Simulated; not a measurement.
# Ca4OGe2, r2SCAN with spin-orbit coupling: a self-consistent calculation at fixed positions

Program: an electronic-structure code (development build), plane waves with its own PAW datasets. The cell is a known structure type with other elements put in, then strained and with its atoms displaced. It was generated, and needn't be a real material.

## Input

Lengths are in Å, energies in eV and positions fractional. Keys for the starting density, mixing and convergence are left out.

```yaml
crystal:
  lattice:
    - [0.012393, 4.614283, 0.00501]
    - [4.613668, 0.012393, 0.017211]
    - [2.282962, 2.304586, -8.078741]
  atoms:
    - { symbol: Ca, position: [0.588459, 0.036602, 0.982117] }
    - { symbol: Ca, position: [0.966745, 0.504328, 0.024108] }
    - { symbol: Ca, position: [0.291067, 0.299407, 0.341309] }
    - { symbol: Ca, position: [0.69604, 0.685998, 0.652305] }
    - { symbol: O, position: [0.487037, 0.543487, 0.955739] }
    - { symbol: Ge, position: [0.126609, 0.102594, 0.711124] }
    - { symbol: Ge, position: [0.863131, 0.85167, 0.272932] }
kpoints:
  mp_grid: { grid: [4, 4, 3], shift: [0.5, 0.0, 0.0] }
magnetization:
  noncollinear: true
  spin_orbit: true
scf:
  occupations: { method: fermi_dirac }
hamiltonian:
  pseudopotentials: { kind: paw_fr }
  xc: r2scan
basis:
  ecutwfc: 500
```

## Result

- Free energy: -16458.7634 eV per cell, -2351.2519 eV per atom (its zero depends on the PAW datasets)
- Energy extrapolated to zero smearing: -16458.6631 eV per cell
- Valence electrons: 74
- k-points at the start of the run: 24
- Spin: spinor wavefunctions, with every site's spin moment under 0.01 μB

Electrons near each atom are the smooth valence density's integral over a sphere (radii in Å: Ca 1.40, O 0.95, Ge 1.40). The spheres may overlap, only waves up to 11 Å⁻¹ are summed, and the values aren't ionic charges.

| Atom | Electrons |
|---|---|
| Ca 1 | 8.56 |
| Ca 2 | 8.56 |
| Ca 3 | 8.37 |
| Ca 4 | 8.39 |
| O 5 | 5.66 |
| Ge 6 | 12.83 |
| Ge 7 | 12.88 |

Long-wave Fourier components of the smooth valence density, as its integral over the cell times exp(-iG·r), in electrons:

| h k l | d, Å | Re | Im |
|---|---|---|---|
| 0 0 1 | 8.090 | 8.27 | 0.80 |
| 0 1 0 | 4.445 | 5.96 | 2.20 |
| 1 0 0 | 4.440 | 7.18 | 5.32 |
| 1 0 1 | 4.435 | 0.41 | 2.20 |
| 0 1 1 | 4.428 | -0.85 | 2.36 |
| 0 0 2 | 4.045 | -8.10 | 0.00 |
| 0 1 -1 | 3.519 | -9.94 | -1.53 |
| 1 0 -1 | 3.510 | -10.0 | 7.74 |
| 1 0 2 | 3.502 | -10.2 | -3.09 |
| 0 1 2 | 3.493 | -10.9 | -3.08 |
| 1 1 1 | 3.271 | 25.0 | 9.71 |
| 1 -1 0 | 3.254 | 25.1 | -0.12 |
| 1 1 0 | 3.040 | -14.7 | 1.23 |
| 1 1 2 | 3.026 | -15.4 | 3.24 |

A later search on this cell and these settings reached a state 1.0 meV per atom lower, so the state above isn't the ground state.
